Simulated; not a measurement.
# SBeO4, a composed functional: a self-consistent calculation at fixed positions

Program: an electronic-structure code (development build), plane waves with its own PAW datasets. The cell is strained, with displaced atoms. It was generated, and needn't be a real material.

## Input

Lengths are in Å, energies in eV and positions fractional. Keys for the starting density, mixing and convergence are left out.

```yaml
crystal:
  lattice:
    - [0.037394, 4.552965, -0.056123]
    - [4.517309, 0.037394, -0.028258]
    - [2.299064, 2.338303, -3.547299]
  atoms:
    - { symbol: S, position: [0.00455, 0.007209, 0.974275] }
    - { symbol: Be, position: [0.755484, 0.242937, 0.501011] }
    - { symbol: O, position: [0.343699, 0.019279, 0.755073] }
    - { symbol: O, position: [0.971059, 0.114433, 0.272602] }
    - { symbol: O, position: [0.897335, 0.257452, 0.749732] }
    - { symbol: O, position: [0.740158, 0.625707, 0.261742] }
kpoints:
  mp_grid: { grid: [5, 5, 5], shift: [0.5, 0.0, 0.0] }
magnetization:
  spin_polarized: false
scf:
  occupations: { method: fermi_dirac, width: 0.0441 }
  lower_state_search: "off"
hamiltonian:
  pseudopotentials: { kind: paw }
  xc: { exchange: r2scan, correlation: pbesol }
basis:
  ecutwfc: 500
```

## Result

- Free energy: -3281.8470 eV per cell, -546.9745 eV per atom (its zero depends on the PAW datasets)
- Energy extrapolated to zero smearing: -3281.8470 eV per cell
- Valence electrons: 32
- k-points at the start of the run: 63
- Spin: not polarised

Electrons near each atom are the smooth valence density's integral over a sphere (radii in Å: S 1.32, Be 1.31, O 0.95). The spheres may overlap, only waves up to 11 Å⁻¹ are summed, and the values aren't ionic charges.

| Atom | Electrons |
|---|---|
| S 1 | 9.96 |
| Be 2 | 5.43 |
| O 3 | 6.24 |
| O 4 | 5.93 |
| O 5 | 6.12 |
| O 6 | 5.96 |

Long-wave Fourier components of the smooth valence density, as the integral over the cell of the density times exp(-iG·r), in electrons:

| h k l | d, Å | Re | Im |
|---|---|---|---|
| 1 0 1 | 3.861 | 9.39 | -4.44 |
| 0 1 1 | 3.818 | 8.73 | 5.80 |
| 0 1 0 | 3.776 | 8.02 | -6.26 |
| 1 0 0 | 3.775 | 8.96 | 5.46 |
| 0 0 1 | 3.504 | 1.15 | 0.38 |
| 1 1 1 | 3.232 | 2.96 | -0.62 |
| 1 -1 0 | 3.180 | 3.23 | 0.13 |
| 1 1 2 | 2.407 | 2.39 | 11.6 |
| 1 -1 1 | 2.365 | 1.79 | -9.32 |
| 1 1 0 | 2.346 | 1.85 | -10.8 |
| 1 -1 -1 | 2.345 | -0.09 | 8.46 |
| 2 0 1 | 2.276 | -4.82 | -0.11 |
| 0 2 1 | 2.258 | -5.05 | 0.36 |
| 1 0 2 | 2.099 | -3.34 | -1.85 |

This state isn't known to be the ground state.
